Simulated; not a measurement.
# Ga2Na2As4K4, RPBE: a self-consistent calculation at fixed positions

Program: an electronic-structure code (development build), plane waves with its own PAW datasets. The cell is a slab in vacuum. It was generated, and needn't be a real material.

## Input

Lengths are in Å, energies in eV and positions fractional. Keys for the starting density, mixing and convergence are left out.

```yaml
crystal:
  lattice:
    - [6.973206, 0.0, 0.0]
    - [-3.414444, -8.311649, 0.0]
    - [0.0, 0.0, 15.421808]
  atoms:
    - { symbol: Ga, position: [0.332887, 0.706538, 0.357051] }
    - { symbol: Ga, position: [0.4227, 0.857359, 0.146846] }
    - { symbol: Na, position: [0.915722, 0.867636, 0.149321] }
    - { symbol: Na, position: [0.834697, 0.701527, 0.362719] }
    - { symbol: As, position: [0.261614, 0.953921, 0.292192] }
    - { symbol: As, position: [0.506429, 0.63127, 0.225169] }
    - { symbol: As, position: [0.19647, 0.799559, 0.015833] }
    - { symbol: As, position: [0.746238, 0.106966, 0.091303] }
    - { symbol: K, position: [0.423194, 0.336704, 0.384518] }
    - { symbol: K, position: [0.363874, 0.251772, 0.129739] }
    - { symbol: K, position: [0.788895, 0.073784, 0.324064] }
    - { symbol: K, position: [0.982183, 0.487973, 0.18486] }
kpoints:
  mp_grid: { grid: [3, 2, 1], shift: [0.0, 0.0, 0.0] }
magnetization:
  spin_polarized: false
scf:
  occupations: { method: fermi_dirac }
  lower_state_search: "off"
hamiltonian:
  pseudopotentials: { kind: paw }
  xc: rpbe
basis:
  ecutwfc: 420
```

## Result

- Free energy: -36172.8410 eV per cell, -3014.4034 eV per atom (its zero depends on the PAW datasets)
- Energy extrapolated to zero smearing: -36172.6713 eV per cell
- Valence electrons: 140
- k-points at the start of the run: 4
- Spin: not polarised

Electrons near each atom are the smooth valence density's integral over a sphere (radii in Å: Ga 1.40, Na 1.40, As 1.40, K 1.40). The spheres may overlap, only waves up to 11 Å⁻¹ are summed, and the values aren't ionic charges.

| Atom | Electrons |
|---|---|
| Ga 1 | 11.78 |
| Ga 2 | 11.89 |
| Na 3 | 8.27 |
| Na 4 | 8.22 |
| As 5 | 13.92 |
| As 6 | 14.02 |
| As 7 | 13.75 |
| As 8 | 13.80 |
| K 9 | 7.82 |
| K 10 | 7.81 |
| K 11 | 7.83 |
| K 12 | 7.83 |

Long-wave Fourier components of the smooth valence density, as its integral over the cell times exp(-iG·r), in electrons:

| h k l | d, Å | Re | Im |
|---|---|---|---|
| 0 0 1 | 15.422 | 24.1 | -100 |
| 0 1 0 | 8.312 | 22.0 | 36.0 |
| 0 0 2 | 7.711 | -25.7 | -11.7 |
| 0 1 1 | 7.317 | 41.2 | -8.21 |
| 0 1 -1 | 7.317 | -7.58 | 16.6 |
| 1 0 0 | 6.450 | -18.0 | -18.2 |
| 1 -1 0 | 6.410 | -17.9 | 2.18 |
| 1 0 1 | 5.951 | -4.39 | 17.0 |
| 1 0 -1 | 5.951 | 14.2 | -18.2 |
| 1 -1 1 | 5.919 | -12.6 | 7.08 |
| 1 -1 -1 | 5.919 | -24.3 | -3.65 |
| 0 1 2 | 5.653 | -3.08 | -21.0 |
| 0 1 -2 | 5.653 | 11.0 | 2.34 |
| 0 0 3 | 5.141 | 11.7 | -18.0 |

This state isn't known to be the ground state.
